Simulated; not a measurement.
# Cu2PtAu, ωPBEh: a self-consistent calculation at fixed positions

Program: an electronic-structure code (development build), plane waves with its own PAW datasets. The cell is a known structure type with other elements put in, then strained and with its atoms displaced. It was generated, and needn't be a real material.

## Input

Lengths are in Å, energies in eV and positions fractional. Keys for the starting density, mixing and convergence are left out.

```yaml
crystal:
  lattice:
    - [0.012017, 3.003088, 3.014154]
    - [3.045652, 0.01135, 3.01482]
    - [3.048462, 3.006565, 0.00854]
  atoms:
    - { symbol: Cu, position: [0.210712, 0.309867, 0.250984], spin: 1.0 }
    - { symbol: Cu, position: [0.773171, 0.746597, 0.724034], spin: 1.0 }
    - { symbol: Pt, position: [0.009769, 0.012161, 0.030503] }
    - { symbol: Au, position: [0.482522, 0.582406, 0.408382] }
kpoints:
  mp_grid: { grid: [3, 3, 3], shift: [0, 0, 0] }
magnetization:
  spin_polarized: true
scf:
  occupations: { method: fermi_dirac }
hamiltonian:
  pseudopotentials: { kind: paw }
  xc: wpbeh
basis:
  ecutwfc: 420
```

## Result

The hybrid ran on the mesh above. Its free energy and density were then corrected to a 5×5×5 mesh, by adding the change that a PBE run showed between the two meshes.

- Free energy: -38903.2403 eV per cell, -9725.8101 eV per atom (its zero depends on the PAW datasets)
- Valence electrons: 75
- k-points at the start of the run: 14
- Spin: collinear, with every site's spin moment under 0.01 μB

Electrons near each atom are the smooth valence density's integral over a sphere (radii in Å: Cu 1.40, Pt 1.40, Au 1.40). The spheres may overlap, only waves up to 11 Å⁻¹ are summed, and the values aren't ionic charges.

| Atom | Electrons |
|---|---|
| Cu 1 | 18.97 |
| Cu 2 | 19.00 |
| Pt 3 | 17.19 |
| Au 4 | 18.13 |

Long-wave Fourier components of the smooth valence density, as its integral over the cell times exp(-iG·r), in electrons:

| h k l | d, Å | Re | Im |
|---|---|---|---|
| 1 1 1 | 3.496 | 1.37 | -6.34 |
| 0 0 1 | 3.482 | -1.57 | -9.74 |
| 0 1 0 | 3.478 | -5.19 | 6.66 |
| 1 0 0 | 3.477 | 5.25 | -1.89 |
| 0 1 1 | 3.041 | -5.65 | 0.55 |
| 1 1 0 | 3.010 | -7.47 | -2.45 |
| 1 0 1 | 2.999 | -9.24 | 0.93 |
| 1 2 1 | 2.143 | 36.5 | -10.7 |
| 1 1 2 | 2.141 | 35.6 | 2.47 |
| 1 0 -1 | 2.136 | 37.1 | -3.23 |
| 1 -1 0 | 2.130 | 35.0 | 9.69 |
| 2 1 1 | 2.127 | 37.9 | -0.51 |
| 0 1 -1 | 2.122 | 33.5 | -12.1 |
| 1 2 2 | 1.834 | -9.06 | -3.27 |

This state isn't known to be the ground state.
